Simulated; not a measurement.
# CoS2Cr, a composed functional: a self-consistent calculation at fixed positions

Program: an electronic-structure code (development build), plane waves with its own PAW datasets. The cell is a known structure type with other elements put in, then strained and with its atoms displaced. It was generated, and needn't be a real material.

## Input

Lengths are in Å, energies in eV and positions fractional. Keys for the starting density, mixing and convergence are left out.

```yaml
crystal:
  lattice:
    - [3.37969, 0.036951, 0.010433]
    - [-1.657845, 2.839568, 0.039369]
    - [-1.659999, 1.028848, 6.017889]
  atoms:
    - { symbol: Co, position: [0.496571, 0.492192, 0.502214], spin: 3.0 }
    - { symbol: S, position: [0.266518, 0.741773, 0.791153] }
    - { symbol: S, position: [0.743471, 0.259797, 0.210405] }
    - { symbol: Cr, position: [0.000465, 0.997986, 0.996468], spin: 3.0 }
kpoints:
  mp_grid: { grid: [6, 6, 3], shift: [0, 0, 0] }
magnetization:
  spin_polarized: true
scf:
  occupations: { method: fermi_dirac }
hamiltonian:
  pseudopotentials: { kind: paw }
  xc: { preset: r2scan0, exx: 0.187 }
basis:
  ecutwfc: 500
```

## Result

- Free energy: -10325.0157 eV per cell, -2581.2539 eV per atom (its zero depends on the PAW datasets)
- Energy extrapolated to zero smearing: -10325.0156 eV per cell
- Valence electrons: 43
- k-points at the start of the run: 56
- Spin: collinear
- Total spin moment of the cell: about 5.0 μB

Electrons near each atom are the smooth valence density's integral over a sphere (radii in Å: Co 1.39, S 1.32, Cr 1.40). The spheres may overlap, only waves up to 11 Å⁻¹ are summed, and the values aren't ionic charges. The spin moments are the program's own, from other spheres that don't overlap.

| Atom | Electrons | Spin moment, μB |
|---|---|---|
| Co 1 | 16.15 | 1.90 |
| S 2 | 5.73 | -0.02 |
| S 3 | 5.69 | -0.02 |
| Cr 4 | 13.86 | 2.72 |

Long-wave Fourier components of the smooth valence density, as its integral over the cell times exp(-iG·r), in electrons:

| h k l | d, Å | Re | Im |
|---|---|---|---|
| 0 0 1 | 6.006 | -0.71 | 0.47 |
| 0 0 2 | 3.003 | 17.3 | 0.11 |
| 1 0 0 | 2.908 | -3.62 | -0.29 |
| 1 -1 -1 | 2.849 | -3.87 | -0.16 |
| 0 1 0 | 2.808 | -3.50 | -0.48 |
| 1 0 -1 | 2.775 | 16.4 | 0.34 |
| 0 1 1 | 2.748 | 16.4 | 0.79 |
| 1 -1 0 | 2.735 | 16.4 | -0.35 |
| 1 0 1 | 2.484 | 22.9 | 0.13 |
| 1 -1 -2 | 2.439 | 22.3 | -0.53 |
| 0 1 -1 | 2.379 | 21.8 | 0.62 |
| 0 1 2 | 2.273 | -4.47 | 0.22 |
| 1 0 -2 | 2.253 | -4.39 | -0.86 |
| 1 -1 1 | 2.238 | -4.22 | 0.52 |

This state isn't known to be the ground state. A hybrid can settle in a wrong state on a partly filled d or f shell, so these values are doubtful.
